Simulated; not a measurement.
# Ir2F8Li2, a composed functional: a self-consistent calculation at fixed positions

Program: an electronic-structure code (development build), plane waves with its own PAW datasets. The cell is a known structure type with other elements put in, then strained and with its atoms displaced. It was generated, and needn't be a real material.

## Input

Lengths are in Å, energies in eV and positions fractional. Keys for the starting density, mixing and convergence are left out.

```yaml
crystal:
  lattice:
    - [0.004845, 5.070189, 0.009247]
    - [5.37016, 0.004845, 0.026382]
    - [2.664819, 2.529566, -4.535278]
  atoms:
    - { symbol: Ir, position: [0.247639, 0.244734, 0.50549] }
    - { symbol: Ir, position: [0.749512, 0.751079, 0.497943] }
    - { symbol: F, position: [0.717834, 0.524738, 0.262978] }
    - { symbol: F, position: [0.520296, 0.035567, 0.256649] }
    - { symbol: F, position: [0.02682, 0.209732, 0.26746] }
    - { symbol: F, position: [0.209026, 0.71588, 0.264804] }
    - { symbol: F, position: [0.803777, 0.284241, 0.728166] }
    - { symbol: F, position: [0.965922, 0.785374, 0.730849] }
    - { symbol: F, position: [0.485881, 0.984782, 0.728941] }
    - { symbol: F, position: [0.294894, 0.484938, 0.724315] }
    - { symbol: Li, position: [0.993822, 0.986159, 0.007347] }
    - { symbol: Li, position: [0.488904, 0.502423, 0.996809] }
kpoints:
  mp_grid: { grid: [4, 4, 4], shift: [0.5, 0.5, 0.0] }
magnetization:
  spin_polarized: false
scf:
  occupations: { method: fermi_dirac }
  lower_state_search: "off"
hamiltonian:
  pseudopotentials: { kind: paw }
  xc: { exchange: { slater: 0.21, b88: 0.79 }, correlation: vwn5 }
basis:
  ecutwfc: 420
```

## Result

- Free energy: -30876.4910 eV per cell, -2573.0409 eV per atom (its zero depends on the PAW datasets)
- Energy extrapolated to zero smearing: -30876.3660 eV per cell
- Valence electrons: 96
- k-points at the start of the run: 32
- Spin: not polarised

Electrons near each atom are the smooth valence density's integral over a sphere (radii in Å: Ir 1.40, F 0.96, Li 1.40). The spheres may overlap, only waves up to 11 Å⁻¹ are summed, and the values aren't ionic charges.

| Atom | Electrons |
|---|---|
| Ir 1 | 15.55 |
| Ir 2 | 15.56 |
| F 3 | 6.65 |
| F 4 | 6.65 |
| F 5 | 6.66 |
| F 6 | 6.66 |
| F 7 | 6.66 |
| F 8 | 6.66 |
| F 9 | 6.65 |
| F 10 | 6.66 |
| Li 11 | 3.31 |
| Li 12 | 3.22 |

Long-wave Fourier components of the smooth valence density, as its integral over the cell times exp(-iG·r), in electrons:

| h k l | d, Å | Re | Im |
|---|---|---|---|
| 0 1 0 | 4.646 | 0.72 | -0.12 |
| 0 1 1 | 4.606 | 0.14 | 0.18 |
| 0 0 1 | 4.553 | -27.0 | 0.03 |
| 1 0 0 | 4.436 | 0.68 | 0.43 |
| 1 0 1 | 4.423 | -0.76 | -0.04 |
| 1 1 1 | 3.690 | 12.1 | 0.18 |
| 1 -1 0 | 3.683 | 12.6 | -0.09 |
| 1 1 0 | 2.880 | -14.5 | 0.29 |
| 1 -1 1 | 2.869 | -15.7 | 0.15 |
| 1 -1 -1 | 2.858 | -12.3 | -0.65 |
| 1 1 2 | 2.854 | -12.5 | 0.37 |
| 0 2 1 | 2.685 | 6.70 | 0.71 |
| 0 1 -1 | 2.654 | -0.15 | 0.49 |
| 0 1 2 | 2.631 | -0.83 | 0.13 |

This state isn't known to be the ground state.
